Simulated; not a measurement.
# ScN, HSE06: a self-consistent calculation at fixed positions

Program: an electronic-structure code (development build), plane waves with its own PAW datasets. The cell is a known structure type with other elements put in, then strained and with its atoms displaced. It was generated, and needn't be a real material.

## Input

Lengths are in Å, energies in eV and positions fractional. Keys for the starting density, mixing and convergence are left out.

```yaml
crystal:
  lattice:
    - [-0.022034, 2.226424, 2.272536]
    - [2.236337, 0.01233, 2.238172]
    - [2.250445, 2.206167, -0.001778]
  atoms:
    - { symbol: Sc, position: [0.462704, 0.4676, 0.51413] }
    - { symbol: "N", position: [0.961129, 0.010516, 0.000772] }
kpoints:
  mp_grid: { grid: [4, 4, 4], shift: [0, 0, 0] }
magnetization:
  spin_polarized: false
scf:
  occupations: { method: gaussian, width: 0.0274 }
hamiltonian:
  pseudopotentials: { kind: paw }
  xc: hse06
basis:
  ecutwfc: 420
```

## Result

The hybrid ran on the mesh above. Its free energy and density were then corrected to a 7×7×7 mesh, by adding the change that a PBE run showed between the two meshes.

- Free energy: -2523.9144 eV per cell, -1261.9572 eV per atom (its zero depends on the PAW datasets)
- Valence electrons: 16
- k-points at the start of the run: 36
- Spin: not polarised

Electrons near each atom are the smooth valence density's integral over a sphere (radii in Å: Sc 1.40, N 1.02). The spheres may overlap, only waves up to 11 Å⁻¹ are summed, and the values aren't ionic charges.

| Atom | Electrons |
|---|---|
| Sc 1 | 9.96 |
| N 2 | 4.98 |

Long-wave Fourier components of the smooth valence density, as the integral over the cell of the density times exp(-iG·r), in electrons:

| h k l | d, Å | Re | Im |
|---|---|---|---|
| 1 0 0 | 2.616 | -2.39 | -0.54 |
| 0 0 1 | 2.584 | -2.41 | 0.48 |
| 1 1 1 | 2.582 | -2.14 | -1.36 |
| 0 1 0 | 2.563 | -2.31 | -1.31 |
| 1 1 0 | 2.256 | 6.84 | 2.45 |
| 0 1 1 | 2.254 | 7.28 | 0.35 |
| 1 0 1 | 2.210 | 6.99 | 1.27 |
| 1 0 -1 | 1.607 | 3.81 | 1.18 |
| 2 1 1 | 1.590 | 3.33 | 1.96 |
| 1 2 1 | 1.582 | 3.44 | 1.52 |
| 1 -1 0 | 1.581 | 3.77 | 0.44 |
| 1 1 2 | 1.575 | 3.69 | 0.87 |
| 0 1 -1 | 1.567 | 3.63 | 0.68 |
| 2 1 0 | 1.370 | -0.82 | -0.88 |

This state isn't known to be the ground state.
